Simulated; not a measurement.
# SnP, a composed functional: a self-consistent calculation at fixed positions

Program: an electronic-structure code (development build), plane waves with its own PAW datasets. The system is an isolated atom, molecule or cluster in a periodic box.

## Input

Lengths are in Å, energies in eV and positions fractional. Keys for the starting density, mixing and convergence are left out.

```yaml
crystal:
  lattice:
    - [11.566964, 0.0, 0.0]
    - [0.0, 12.762101, 0.0]
    - [0.0, 0.0, 12.926411]
  atoms:
    - { symbol: Sn, position: [0.484027485, 0.568617746, 0.575849096], spin: 1.0 }
    - { symbol: P, position: [0.515972515, 0.431382254, 0.424150904] }
kpoints:
  mp_grid: { grid: [1, 1, 1], shift: [0, 0, 0] }
magnetization:
  spin_polarized: true
scf:
  occupations: { method: gaussian, width: 0.0296 }
hamiltonian:
  pseudopotentials: { kind: paw }
  xc: { preset: r2scan0, exx: 0.273 }
basis:
  ecutwfc: 500
```

## Result

- Free energy: -6793.2006 eV per cell, -3396.6003 eV per atom (its zero depends on the PAW datasets)
- Energy extrapolated to zero smearing: -6793.2006 eV per cell
- Valence electrons: 19
- k-points at the start of the run: 1
- Spin: collinear
- Total spin moment of the cell: about 1.0 μB

Electrons near each atom are the smooth valence density's integral over a sphere (radii in Å: Sn 1.40, P 1.39). The spheres may overlap, only waves up to 11 Å⁻¹ are summed, and the values aren't ionic charges. The spin moments are the program's own, from other spheres that don't overlap.

| Atom | Electrons | Spin moment, μB |
|---|---|---|
| Sn 1 | 11.99 | -0.16 |
| P 2 | 3.94 | 0.91 |

Long-wave Fourier components of the smooth valence density, as its integral over the cell times exp(-iG·r), in electrons:

| h k l | d, Å | Re | Im |
|---|---|---|---|
| 0 0 1 | 12.926 | -16.1 | 3.86 |
| 0 1 0 | 12.762 | -16.5 | 3.52 |
| 1 0 0 | 11.567 | -17.9 | -0.84 |
| 0 1 1 | 9.082 | 10.7 | -6.46 |
| 0 1 -1 | 9.082 | 17.4 | 0.38 |
| 1 0 1 | 8.620 | 16.0 | -3.01 |
| 1 0 -1 | 8.620 | 14.5 | 4.51 |
| 1 1 0 | 8.570 | 16.4 | -2.70 |
| 1 -1 0 | 8.570 | 14.8 | 4.14 |
| 1 1 1 | 7.143 | -11.4 | 5.82 |
| 1 1 -1 | 7.143 | -16.6 | -1.19 |
| 1 -1 1 | 7.143 | -16.4 | -0.44 |
| 1 -1 -1 | 7.143 | -8.79 | -6.77 |
| 0 0 2 | 6.463 | 9.26 | -6.46 |

This state isn't known to be the ground state.
